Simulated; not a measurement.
# ScV2O8K3, a composed functional: a self-consistent calculation at fixed positions

Program: an electronic-structure code (development build), plane waves with its own PAW datasets. The cell is strained, with displaced atoms. It was generated, and needn't be a real material.

## Input

Lengths are in Å, energies in eV and positions fractional. Keys for the starting density, mixing and convergence are left out.

```yaml
crystal:
  lattice:
    - [5.77483166, 0.01169193, 0.08249442]
    - [-2.87729032, 4.99341123, 0.04313769]
    - [0.10698025, 0.12636095, 7.41740726]
  atoms:
    - { symbol: Sc, position: [0.99734208, 0.99682919, 0.49936518] }
    - { symbol: V, position: [0.66250626, 0.32975757, 0.74336738] }
    - { symbol: V, position: [0.34746843, 0.68127743, 0.24823023] }
    - { symbol: O, position: [0.65586608, 0.33043479, 0.96721686] }
    - { symbol: O, position: [0.32982754, 0.66615226, 0.04005222] }
    - { symbol: O, position: [0.34455532, 0.17374824, 0.6678364] }
    - { symbol: O, position: [0.83263032, 0.16845109, 0.66803885] }
    - { symbol: O, position: [0.83515214, 0.66828836, 0.66457863] }
    - { symbol: O, position: [0.17696036, 0.33703547, 0.33887413] }
    - { symbol: O, position: [0.16974385, 0.83151403, 0.33193605] }
    - { symbol: O, position: [0.66439572, 0.83245863, 0.3269974] }
    - { symbol: K, position: [0.66070192, 0.3275078, 0.31277126] }
    - { symbol: K, position: [0.33217637, 0.66165044, 0.69259147] }
    - { symbol: K, position: [0.00065961, 0.99897005, 0.99880092] }
kpoints:
  mp_grid: { grid: [4, 4, 3], shift: [0.5, 0.5, 0.0] }
magnetization:
  spin_polarized: false
scf:
  occupations: { method: gaussian, width: 0.0138 }
  lower_state_search: "off"
hamiltonian:
  pseudopotentials: { kind: paw }
  xc: { exchange: { b88: 0.64, rpbe: 0.36 }, correlation: vwn5 }
total_charge: 2
basis:
  ecutwfc: 420
```

## Result

- Free energy: -17375.8685 eV per cell, -1241.1335 eV per atom (its zero depends on the PAW datasets)
- Energy extrapolated to zero smearing: -17375.8675 eV per cell
- Valence electrons: 110
- k-points at the start of the run: 24
- Spin: not polarised

Electrons near each atom are the smooth valence density's integral over a sphere (radii in Å: Sc 1.40, V 1.40, O 0.95, K 1.40). The spheres may overlap, only waves up to 11 Å⁻¹ are summed, and the values aren't ionic charges.

| Atom | Electrons |
|---|---|
| Sc 1 | 9.93 |
| V 2 | 14.63 |
| V 3 | 14.95 |
| O 4 | 5.61 |
| O 5 | 5.77 |
| O 6 | 5.69 |
| O 7 | 5.68 |
| O 8 | 5.68 |
| O 9 | 5.62 |
| O 10 | 5.67 |
| O 11 | 5.70 |
| K 12 | 7.86 |
| K 13 | 7.85 |
| K 14 | 7.79 |

Long-wave Fourier components of the smooth valence density, as its integral over the cell times exp(-iG·r), in electrons:

| h k l | d, Å | Re | Im |
|---|---|---|---|
| 0 0 1 | 7.412 | -13.9 | -0.18 |
| 1 0 0 | 5.006 | -4.21 | -0.01 |
| 0 1 0 | 4.997 | -1.28 | 0.25 |
| 1 -1 0 | 4.992 | -1.91 | -0.37 |
| 1 0 1 | 4.231 | -22.7 | 0.31 |
| 0 1 1 | 4.210 | 11.5 | -0.23 |
| 1 -1 1 | 4.155 | 10.1 | 0.60 |
| 1 -1 -1 | 4.125 | -22.9 | 0.28 |
| 0 1 -1 | 4.080 | -23.4 | 1.63 |
| 1 0 -1 | 4.071 | 9.65 | -1.59 |
| 0 0 2 | 3.706 | -20.1 | -1.03 |
| 1 0 2 | 3.040 | 16.8 | 0.06 |
| 0 1 2 | 3.026 | 18.6 | -0.01 |
| 1 -1 2 | 2.987 | 19.3 | 0.17 |

This state isn't known to be the ground state.
